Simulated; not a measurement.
# Cs4Se4Mn2, PBE: a self-consistent calculation at fixed positions

Program: an electronic-structure code (development build), plane waves with its own PAW datasets. The cell is a known structure type with other elements put in, at an estimated volume. It was generated, and needn't be a real material.

## Input

Lengths are in Å, energies in eV and positions fractional. Keys for the starting density, mixing and convergence are left out.

```yaml
crystal:
  lattice:
    - [0.0, 0.0, 6.965734]
    - [7.769735, 0.0, 0.0]
    - [3.884868, 7.41457, -3.482867]
  atoms:
    - { symbol: Cs, position: [0.14641, 0.18569, 0.29282] }
    - { symbol: Cs, position: [0.85359, 0.81431, 0.70718] }
    - { symbol: Cs, position: [0.35359, 0.47851, 0.70718] }
    - { symbol: Cs, position: [0.64641, 0.52149, 0.29282] }
    - { symbol: Se, position: [0.89905, 0.28505, 0.7981] }
    - { symbol: Se, position: [0.10095, 0.71495, 0.2019] }
    - { symbol: Se, position: [0.60095, 0.08315, 0.2019] }
    - { symbol: Se, position: [0.39905, 0.91685, 0.7981] }
    - { symbol: Mn, position: [0.25, 0.0, 0.0] }
    - { symbol: Mn, position: [0.75, 0.0, 0.0] }
kpoints:
  mp_grid: { grid: [3, 3, 3], shift: [0.0, 0.0, 0.5] }
magnetization:
  spin_polarized: false
scf:
  occupations: { method: gaussian, width: 0.0154 }
  lower_state_search: "off"
hamiltonian:
  pseudopotentials: { kind: paw }
  xc: pbe
basis:
  ecutwfc: 420
```

## Result

- Free energy: -52360.5377 eV per cell, -5236.0538 eV per atom (its zero depends on the PAW datasets)
- Energy extrapolated to zero smearing: -52360.5360 eV per cell
- Valence electrons: 130
- k-points at the start of the run: 8
- Spin: not polarised

Electrons near each atom are the smooth valence density's integral over a sphere (radii in Å: Cs 1.40, Se 1.40, Mn 1.40). The spheres may overlap, only waves up to 11 Å⁻¹ are summed, and the values aren't ionic charges.

| Atom | Electrons |
|---|---|
| Cs 1 | 6.69 |
| Cs 2 | 6.69 |
| Cs 3 | 6.69 |
| Cs 4 | 6.69 |
| Se 5 | 14.90 |
| Se 6 | 14.90 |
| Se 7 | 14.90 |
| Se 8 | 14.90 |
| Mn 9 | 13.97 |
| Mn 10 | 13.97 |

Long-wave Fourier components of the smooth valence density, as its integral over the cell times exp(-iG·r), in electrons:

| h k l | d, Å | Re | Im |
|---|---|---|---|
| 0 0 1 | 7.415 | 38.2 | 0.00 |
| 0 1 0 | 6.882 | 38.6 | 0.00 |
| 0 1 1 | 6.882 | 38.6 | 0.00 |
| 1 1 1 | 4.250 | 29.1 | 0.00 |
| 1 1 -1 | 4.250 | -29.1 | 0.00 |
| 1 -1 0 | 4.250 | -29.1 | 0.00 |
| 1 -1 -2 | 4.250 | 29.1 | 0.00 |
| 0 1 -1 | 4.171 | 26.2 | 0.00 |
| 0 1 2 | 4.171 | 26.2 | 0.00 |
| 0 2 1 | 3.885 | -19.9 | 0.00 |
| 0 0 2 | 3.707 | -32.2 | 0.00 |
| 2 0 -1 | 3.483 | 40.8 | 0.00 |
| 0 2 0 | 3.441 | 14.6 | 0.00 |
| 0 2 2 | 3.441 | 14.6 | 0.00 |

This state isn't known to be the ground state.
